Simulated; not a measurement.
# Pr3Ta, PBE: a self-consistent calculation at fixed positions

Program: an electronic-structure code (development build), plane waves with its own PAW datasets. The cell is a known structure type with other elements put in, then strained and with its atoms displaced. It was generated, and needn't be a real material.

## Input

Lengths are in Å, energies in eV and positions fractional. Keys for the starting density, mixing and convergence are left out.

```yaml
crystal:
  lattice:
    - [5.333473, -0.020542, -0.046321]
    - [-0.020542, 5.347863, -0.019473]
    - [-0.046321, -0.019473, 5.407617]
  atoms:
    - { symbol: Pr, position: [0.020801, 0.492092, 0.487882] }
    - { symbol: Pr, position: [0.498388, 0.980565, 0.496125] }
    - { symbol: Pr, position: [0.469448, 0.470705, 0.985443] }
    - { symbol: Ta, position: [0.068072, 0.019321, 0.992756] }
kpoints:
  mp_grid: { grid: [4, 4, 4], shift: [0.0, 0.0, 0.0] }
magnetization:
  spin_polarized: false
scf:
  occupations: { method: tetrahedron }
  lower_state_search: "off"
hamiltonian:
  pseudopotentials: { kind: paw }
  xc: pbe
basis:
  ecutwfc: 420
```

## Result

- Free energy: -30730.2537 eV per cell, -7682.5634 eV per atom (its zero depends on the PAW datasets)
- Valence electrons: 52
- k-points at the start of the run: 36
- Spin: not polarised

Electrons near each atom are the smooth valence density's integral over a sphere (radii in Å: Pr 1.40, Ta 1.40). The spheres may overlap, only waves up to 11 Å⁻¹ are summed, and the values aren't ionic charges.

| Atom | Electrons |
|---|---|
| Pr 1 | 10.34 |
| Pr 2 | 10.34 |
| Pr 3 | 10.37 |
| Ta 4 | 10.72 |

Long-wave Fourier components of the smooth valence density, as its integral over the cell times exp(-iG·r), in electrons:

| h k l | d, Å | Re | Im |
|---|---|---|---|
| 0 0 1 | 5.407 | 0.64 | 0.39 |
| 0 1 0 | 5.348 | 0.68 | -2.37 |
| 1 0 0 | 5.333 | -0.20 | -7.58 |
| 1 0 -1 | 3.830 | 0.08 | -3.11 |
| 0 1 -1 | 3.816 | 0.76 | -2.98 |
| 1 -1 0 | 3.791 | 0.60 | -0.28 |
| 0 1 1 | 3.788 | 1.09 | -2.79 |
| 1 0 1 | 3.764 | 0.52 | -4.45 |
| 1 1 0 | 3.761 | -0.84 | -1.97 |
| 1 -1 -1 | 3.114 | 23.5 | -5.07 |
| 1 1 -1 | 3.113 | 22.6 | -2.40 |
| 1 -1 1 | 3.094 | 23.6 | -2.26 |
| 1 1 1 | 3.063 | 22.0 | 0.25 |
| 0 0 2 | 2.704 | 19.7 | 2.33 |

This state isn't known to be the ground state.
